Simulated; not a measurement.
# KO8AuS2, a composed functional: a self-consistent calculation at fixed positions

Program: an electronic-structure code (development build), plane waves with its own PAW datasets. The cell is a known structure type with other elements put in, at an estimated volume, with no exact symmetry. It was generated, and needn't be a real material.

## Input

Lengths are in Å, energies in eV and positions fractional. Keys for the starting density, mixing and convergence are left out.

```yaml
crystal:
  lattice:
    - [0.03528446, 5.20240711, 0.08076784]
    - [5.14465495, -2.56479283, -0.11298738]
    - [3.24091269, -0.08005434, -6.54647842]
  atoms:
    - { symbol: K, position: [0.513026, 0.992457, 0.500891] }
    - { symbol: O, position: [0.675226, 0.359511, 0.073688] }
    - { symbol: O, position: [0.327796, 0.641742, 0.924398] }
    - { symbol: Au, position: [0.002381, 0.994628, 0.01308] }
    - { symbol: O, position: [0.368323, 0.237803, 0.785059] }
    - { symbol: O, position: [0.133608, 0.758352, 0.202862] }
    - { symbol: O, position: [0.625412, 0.757799, 0.213254] }
    - { symbol: O, position: [0.851342, 0.230757, 0.799102] }
    - { symbol: S, position: [0.702371, 0.427358, 0.835138] }
    - { symbol: S, position: [0.299398, 0.60351, 0.159309] }
    - { symbol: O, position: [0.865919, 0.718539, 0.672063] }
    - { symbol: O, position: [0.169221, 0.291589, 0.33624] }
kpoints:
  mp_grid: { grid: [4, 4, 3], shift: [0.0, 0.5, 0.5] }
magnetization:
  spin_polarized: false
scf:
  occupations: { method: fermi_dirac, width: 0.0172 }
  lower_state_search: "off"
hamiltonian:
  pseudopotentials: { kind: paw }
  xc: { exchange: r2scan, correlation: pbesol }
basis:
  ecutwfc: 500
```

## Result

- Free energy: -21090.6971 eV per cell, -1757.5581 eV per atom (its zero depends on the PAW datasets)
- Energy extrapolated to zero smearing: -21090.6971 eV per cell
- Valence electrons: 88
- k-points at the start of the run: 24
- Spin: not polarised

Electrons near each atom are the smooth valence density's integral over a sphere (radii in Å: K 1.40, O 0.95, Au 1.40, S 1.32). The spheres may overlap, only waves up to 11 Å⁻¹ are summed, and the values aren't ionic charges.

| Atom | Electrons |
|---|---|
| K 1 | 7.80 |
| O 2 | 5.72 |
| O 3 | 5.69 |
| Au 4 | 18.25 |
| O 5 | 5.68 |
| O 6 | 5.92 |
| O 7 | 5.78 |
| O 8 | 5.72 |
| S 9 | 7.93 |
| S 10 | 7.88 |
| O 11 | 5.94 |
| O 12 | 5.80 |

Long-wave Fourier components of the smooth valence density, as its integral over the cell times exp(-iG·r), in electrons:

| h k l | d, Å | Re | Im |
|---|---|---|---|
| 0 0 1 | 6.498 | 24.4 | -1.02 |
| 0 1 1 | 4.970 | 11.7 | -0.06 |
| 0 1 0 | 4.593 | 7.68 | 1.46 |
| 1 0 0 | 4.578 | 6.63 | -0.13 |
| 1 -1 0 | 4.475 | 8.82 | -0.54 |
| 1 -1 -1 | 4.208 | 3.45 | -0.12 |
| 1 0 1 | 4.153 | 3.61 | -0.65 |
| 0 1 2 | 3.515 | 31.0 | -2.40 |
| 1 0 -1 | 3.433 | 18.8 | 0.48 |
| 1 -1 1 | 3.319 | 17.0 | -2.39 |
| 0 0 2 | 3.249 | 0.06 | -1.80 |
| 0 1 -1 | 3.136 | -7.72 | 1.14 |
| 1 -1 -2 | 3.010 | 10.9 | 1.88 |
| 1 0 2 | 2.941 | 10.4 | -2.28 |

This state isn't known to be the ground state.
